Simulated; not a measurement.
# N8, PBE: a self-consistent calculation at fixed positions

Program: an electronic-structure code (development build), plane waves with its own PAW datasets. The cell is strained, with displaced atoms. It was generated, and needn't be a real material.

## Input

Lengths are in Å, energies in eV and positions fractional. Keys for the starting density, mixing and convergence are left out.

```yaml
crystal:
  lattice:
    - [5.58901092, -0.02046161, -0.00294443]
    - [-0.02046161, 5.60831817, -0.01132194]
    - [-0.00294443, -0.01132194, 5.60475859]
  atoms:
    - { symbol: "N", position: [0.07329824, 0.03709238, 0.06496474] }
    - { symbol: "N", position: [0.44606868, 0.95197515, 0.55101975] }
    - { symbol: "N", position: [0.57554169, 0.45441412, 0.94471029] }
    - { symbol: "N", position: [0.9550053, 0.55378729, 0.44118146] }
    - { symbol: "N", position: [0.95780446, 0.93572049, 0.94040349] }
    - { symbol: "N", position: [0.56500606, 0.05429449, 0.4567833] }
    - { symbol: "N", position: [0.44241794, 0.5447173, 0.05474617] }
    - { symbol: "N", position: [0.04172009, 0.45418534, 0.55196946] }
kpoints:
  mp_grid: { grid: [3, 3, 3], shift: [0.5, 0.0, 0.0] }
magnetization:
  spin_polarized: false
scf:
  occupations: { method: fermi_dirac }
  lower_state_search: "off"
hamiltonian:
  pseudopotentials: { kind: paw }
  xc: pbe
basis:
  ecutwfc: 420
```

## Result

- Free energy: -3069.8619 eV per cell, -383.7327 eV per atom (its zero depends on the PAW datasets)
- Energy extrapolated to zero smearing: -3069.8619 eV per cell
- Valence electrons: 40
- k-points at the start of the run: 14
- Spin: not polarised

Electrons near each atom are the smooth valence density's integral over a sphere (radii in Å: N 1.02). The spheres may overlap, only waves up to 11 Å⁻¹ are summed, and the values aren't ionic charges.

| Atom | Electrons |
|---|---|
| N 1 | 5.51 |
| N 2 | 5.84 |
| N 3 | 5.55 |
| N 4 | 6.07 |
| N 5 | 5.51 |
| N 6 | 5.84 |
| N 7 | 5.55 |
| N 8 | 6.07 |

Long-wave Fourier components of the smooth valence density, as its integral over the cell times exp(-iG·r), in electrons:

| h k l | d, Å | Re | Im |
|---|---|---|---|
| 0 1 0 | 5.608 | -0.17 | 0.73 |
| 0 0 1 | 5.605 | -0.33 | -0.09 |
| 1 0 0 | 5.589 | 0.50 | 0.02 |
| 1 -1 0 | 3.973 | -0.77 | -1.86 |
| 0 1 -1 | 3.972 | -0.28 | 0.47 |
| 1 0 -1 | 3.960 | 0.44 | -0.28 |
| 0 1 1 | 3.956 | -0.39 | 0.68 |
| 1 0 1 | 3.955 | -0.70 | -0.86 |
| 1 1 0 | 3.944 | -0.07 | -0.05 |
| 1 -1 1 | 3.245 | 23.2 | -1.65 |
| 1 -1 -1 | 3.238 | 22.9 | -1.11 |
| 1 1 -1 | 3.231 | 22.6 | -0.65 |
| 1 1 1 | 3.220 | 22.7 | -0.89 |
| 0 2 0 | 2.804 | 19.7 | 0.41 |

This state isn't known to be the ground state.
